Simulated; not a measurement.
# Cu2La2Se2O2, r2SCAN +U: a self-consistent calculation at fixed positions

Program: an electronic-structure code (development build), plane waves with its own PAW datasets. The cell matches entry 1532344 of the Crystallography Open Database, at 1.011 times its volume per atom.

## Input

Lengths are in Å, energies in eV and positions fractional. Keys for the starting density, mixing and convergence are left out.

```yaml
crystal:
  lattice:
    - [4.08214813, 0.0, 0.0]
    - [0.0, 4.08214813, 0.0]
    - [0.0, 0.0, 8.83000703]
  atoms:
    - { symbol: Cu, position: [0.25, 0.75, 0.5] }
    - { symbol: Cu, position: [0.75, 0.25, 0.5] }
    - { symbol: La, position: [0.25, 0.25, 0.1398] }
    - { symbol: La, position: [0.75, 0.75, 0.8602] }
    - { symbol: Se, position: [0.25, 0.25, 0.6698] }
    - { symbol: Se, position: [0.75, 0.75, 0.3302] }
    - { symbol: O, position: [0.25, 0.75, 0.0] }
    - { symbol: O, position: [0.75, 0.25, 0.0] }
kpoints:
  mp_grid: { grid: [5, 5, 2], shift: [0.5, 0.5, 0.5] }
magnetization:
  spin_polarized: false
scf:
  occupations: { method: gaussian, width: 0.0235 }
hamiltonian:
  pseudopotentials: { kind: paw }
  xc: r2scan
  hubbard:
    projectors: all-electron-ortho-atomic
    sites: [{ species: Cu, l: d, u: 5.63, j: 0.99 }]
basis:
  ecutwfc: 500
```

## Result

- Free energy: -37897.2571 eV per cell, -4737.1571 eV per atom (its zero depends on the PAW datasets)
- Energy extrapolated to zero smearing: -37897.2571 eV per cell
- Valence electrons: 104
- k-points at the start of the run: 6
- Spin: not polarised

Electrons near each atom are the smooth valence density's integral over a sphere (radii in Å: Cu 1.40, La 1.40, Se 1.40, O 0.95). The spheres may overlap, only waves up to 11 Å⁻¹ are summed, and the values aren't ionic charges.

| Atom | Electrons |
|---|---|
| Cu 1 | 18.49 |
| Cu 2 | 18.49 |
| La 3 | 8.25 |
| La 4 | 8.25 |
| Se 5 | 15.21 |
| Se 6 | 15.21 |
| O 7 | 5.75 |
| O 8 | 5.75 |

Eigenvalues of the Hubbard occupation matrices (for one spin):

- Cu 1 3d: 0.99 0.99 0.99 0.99 0.99
- Cu 2 3d: 0.99 0.99 0.99 0.99 0.99

Long-wave Fourier components of the smooth valence density, as its integral over the cell times exp(-iG·r), in electrons:

| h k l | d, Å | Re | Im |
|---|---|---|---|
| 0 0 1 | 8.830 | -27.5 | 0.00 |
| 0 0 2 | 4.415 | 27.6 | 0.00 |
| 0 1 1 | 3.705 | 13.3 | 0.00 |
| 0 1 -1 | 3.705 | -13.3 | 0.00 |
| 1 0 1 | 3.705 | 13.3 | 0.00 |
| 1 0 -1 | 3.705 | -13.3 | 0.00 |
| 0 1 2 | 2.997 | -26.3 | 0.00 |
| 0 1 -2 | 2.997 | 26.3 | 0.00 |
| 1 0 2 | 2.997 | -26.3 | 0.00 |
| 1 0 -2 | 2.997 | 26.3 | 0.00 |
| 0 0 3 | 2.943 | -5.27 | 0.00 |
| 1 1 0 | 2.886 | 8.94 | 0.00 |
| 1 -1 0 | 2.886 | -8.94 | 0.00 |
| 1 1 1 | 2.744 | -13.9 | 0.00 |

This state isn't known to be the ground state.
